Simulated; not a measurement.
# Sc4P4, r2SCAN: a self-consistent calculation at fixed positions

Program: an electronic-structure code (development build), plane waves with its own PAW datasets. The cell is a known structure type with other elements put in, then strained and with its atoms displaced. It was generated, and needn't be a real material.

## Input

Lengths are in Å, energies in eV and positions fractional. Keys for the starting density, mixing and convergence are left out.

```yaml
crystal:
  lattice:
    - [3.570088, 0.027503, 0.092579]
    - [-1.761226, 3.1589, -0.006988]
    - [0.30965, 0.151787, 12.185192]
  atoms:
    - { symbol: Sc, position: [0.333978, 0.675264, 0.11354] }
    - { symbol: Sc, position: [0.69253, 0.345331, 0.635208] }
    - { symbol: Sc, position: [0.352801, 0.687722, 0.377694] }
    - { symbol: Sc, position: [0.662306, 0.325702, 0.87453] }
    - { symbol: P, position: [0.013215, 0.002056, 0.982136] }
    - { symbol: P, position: [0.033251, 0.041671, 0.497078] }
    - { symbol: P, position: [0.637763, 0.376039, 0.256211] }
    - { symbol: P, position: [0.379361, 0.697929, 0.746032] }
kpoints:
  mp_grid: { grid: [6, 6, 2], shift: [0.5, 0.5, 0.0] }
magnetization:
  spin_polarized: false
scf:
  occupations: { method: fermi_dirac }
  lower_state_search: "off"
hamiltonian:
  pseudopotentials: { kind: paw }
  xc: r2scan
basis:
  ecutwfc: 500
```

## Result

- Free energy: -11610.4392 eV per cell, -1451.3049 eV per atom (its zero depends on the PAW datasets)
- Energy extrapolated to zero smearing: -11610.4223 eV per cell
- Valence electrons: 64
- k-points at the start of the run: 36
- Spin: not polarised

Electrons near each atom are the smooth valence density's integral over a sphere (radii in Å: Sc 1.40, P 1.39). The spheres may overlap, only waves up to 11 Å⁻¹ are summed, and the values aren't ionic charges.

| Atom | Electrons |
|---|---|
| Sc 1 | 9.61 |
| Sc 2 | 9.83 |
| Sc 3 | 9.88 |
| Sc 4 | 9.93 |
| P 5 | 4.94 |
| P 6 | 4.80 |
| P 7 | 4.79 |
| P 8 | 4.93 |

Long-wave Fourier components of the smooth valence density, as the integral over the cell of the density times exp(-iG·r), in electrons:

| h k l | d, Å | Re | Im |
|---|---|---|---|
| 0 0 1 | 12.170 | 0.51 | 1.61 |
| 0 0 2 | 6.085 | 0.29 | 1.36 |
| 0 0 3 | 4.057 | 2.35 | -1.69 |
| 0 1 0 | 3.172 | -10.4 | 0.61 |
| 1 0 0 | 3.128 | -11.8 | 0.38 |
| 1 -1 0 | 3.090 | -10.9 | -0.05 |
| 0 1 1 | 3.087 | 12.8 | -0.23 |
| 1 0 1 | 3.072 | -13.2 | 0.36 |
| 0 1 -1 | 3.051 | -12.7 | 0.24 |
| 0 0 4 | 3.043 | -17.5 | 1.08 |
| 1 -1 1 | 3.018 | 11.3 | -1.65 |
| 1 0 -1 | 2.989 | 12.2 | -1.07 |
| 1 -1 -1 | 2.972 | -11.6 | 0.55 |
| 1 0 2 | 2.848 | 5.38 | -3.56 |

This state isn't known to be the ground state.
